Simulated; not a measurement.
# La2Sn2Pd2, r2SCAN: a self-consistent calculation at fixed positions

Program: an electronic-structure code (development build), plane waves with its own PAW datasets. The cell is a known structure type with other elements put in, at an estimated volume. It was generated, and needn't be a real material.

## Input

Lengths are in Å, energies in eV and positions fractional. Keys for the starting density, mixing and convergence are left out.

```yaml
crystal:
  lattice:
    - [2.34529575, 4.06217063, 0.0]
    - [-2.34529575, 4.06217063, 0.0]
    - [0.0, 0.0, 7.65657132]
  atoms:
    - { symbol: La, position: [0.0, 0.0, 0.02326] }
    - { symbol: La, position: [0.0, 0.0, 0.52326] }
    - { symbol: Sn, position: [0.6667, 0.6666, 0.8014] }
    - { symbol: Sn, position: [0.3334, 0.3333, 0.3014] }
    - { symbol: Pd, position: [0.6667, 0.6666, 0.22] }
    - { symbol: Pd, position: [0.3334, 0.3333, 0.72] }
kpoints:
  mp_grid: { grid: [5, 5, 3], shift: [0.0, 0.0, 0.0] }
magnetization:
  spin_polarized: false
scf:
  occupations: { method: fermi_dirac }
  lower_state_search: "off"
hamiltonian:
  pseudopotentials: { kind: paw }
  xc: r2scan
basis:
  ecutwfc: 500
```

## Result

- Free energy: -38583.5899 eV per cell, -6430.5983 eV per atom (its zero depends on the PAW datasets)
- Energy extrapolated to zero smearing: -38583.4882 eV per cell
- Valence electrons: 86
- k-points at the start of the run: 24
- Spin: not polarised

Electrons near each atom are the smooth valence density's integral over a sphere (radii in Å: La 1.40, Sn 1.40, Pd 1.40). The spheres may overlap, only waves up to 11 Å⁻¹ are summed, and the values aren't ionic charges.

| Atom | Electrons |
|---|---|
| La 1 | 8.22 |
| La 2 | 8.22 |
| Sn 3 | 12.42 |
| Sn 4 | 12.42 |
| Pd 5 | 17.34 |
| Pd 6 | 17.34 |

Long-wave Fourier components of the smooth valence density, as the integral over the cell of the density times exp(-iG·r), in electrons:

| h k l | d, Å | Re | Im |
|---|---|---|---|
| 0 1 0 | 4.062 | -12.3 | -0.01 |
| 1 0 0 | 4.062 | -12.3 | 0.01 |
| 1 1 0 | 4.062 | -12.3 | 0.00 |
| 0 0 2 | 3.828 | -30.4 | -1.52 |
| 0 1 1 | 3.588 | 7.07 | 9.50 |
| 0 1 -1 | 3.588 | -7.07 | 9.50 |
| 1 0 1 | 3.588 | 7.07 | 9.50 |
| 1 0 -1 | 3.588 | -7.07 | 9.50 |
| 1 1 1 | 3.588 | -7.07 | -9.50 |
| 1 1 -1 | 3.588 | 7.07 | -9.50 |
| 0 1 2 | 2.786 | 22.9 | -2.58 |
| 0 1 -2 | 2.786 | 22.9 | 2.59 |
| 1 0 2 | 2.786 | 22.9 | -2.59 |
| 1 0 -2 | 2.786 | 22.9 | 2.58 |

This state isn't known to be the ground state.
